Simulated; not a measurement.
# Ge2Ce2Rh2, PBEsol: a self-consistent calculation at fixed positions

Program: an electronic-structure code (development build), plane waves with its own PAW datasets. The cell is a known structure type with other elements put in, at an estimated volume. It was generated, and needn't be a real material.

## Input

Lengths are in Å, energies in eV and positions fractional. Keys for the starting density, mixing and convergence are left out.

```yaml
crystal:
  lattice:
    - [4.22786565, 0.0, 0.0]
    - [0.0, 4.22786565, 0.0]
    - [0.0, 0.0, 6.92900132]
  atoms:
    - { symbol: Ge, position: [0.0, 0.5, 0.81] }
    - { symbol: Ge, position: [0.5, 0.0, 0.19] }
    - { symbol: Ce, position: [0.0, 0.5, 0.31] }
    - { symbol: Ce, position: [0.5, 0.0, 0.69] }
    - { symbol: Rh, position: [0.0, 0.0, 0.0] }
    - { symbol: Rh, position: [0.5, 0.5, 0.0] }
kpoints:
  mp_grid: { grid: [4, 4, 3], shift: [0.0, 0.0, 0.0] }
magnetization:
  spin_polarized: false
scf:
  occupations: { method: fermi_dirac, width: 0.1312 }
  lower_state_search: "off"
hamiltonian:
  pseudopotentials: { kind: paw }
  xc: pbesol
basis:
  ecutwfc: 420
```

## Result

- Free energy: -34158.9473 eV per cell, -5693.1579 eV per atom (its zero depends on the PAW datasets)
- Energy extrapolated to zero smearing: -34158.5341 eV per cell
- Valence electrons: 86
- k-points at the start of the run: 12
- Spin: not polarised

Electrons near each atom are the smooth valence density's integral over a sphere (radii in Å: Ge 1.40, Ce 1.40, Rh 1.40). The spheres may overlap, only waves up to 11 Å⁻¹ are summed, and the values aren't ionic charges.

| Atom | Electrons |
|---|---|
| Ge 1 | 13.31 |
| Ge 2 | 13.31 |
| Ce 3 | 9.43 |
| Ce 4 | 9.43 |
| Rh 5 | 16.58 |
| Rh 6 | 16.58 |

Long-wave Fourier components of the smooth valence density, as its integral over the cell times exp(-iG·r), in electrons:

| h k l | d, Å | Re | Im |
|---|---|---|---|
| 0 0 1 | 6.929 | 33.3 | 0.00 |
| 0 1 1 | 3.609 | 0.00 | -8.67 |
| 0 1 -1 | 3.609 | 0.00 | 8.67 |
| 1 0 1 | 3.609 | 0.00 | 8.67 |
| 1 0 -1 | 3.609 | 0.00 | -8.67 |
| 1 1 0 | 2.990 | -6.94 | 0.00 |
| 1 -1 0 | 2.990 | -6.94 | 0.00 |
| 1 1 1 | 2.745 | 15.9 | 0.00 |
| 1 1 -1 | 2.745 | 15.9 | 0.00 |
| 1 -1 1 | 2.745 | 15.9 | 0.00 |
| 1 -1 -1 | 2.745 | 15.9 | 0.00 |
| 0 1 2 | 2.680 | 0.00 | -17.3 |
| 0 1 -2 | 2.680 | 0.00 | 17.3 |
| 1 0 2 | 2.680 | 0.00 | 17.3 |

This state isn't known to be the ground state.
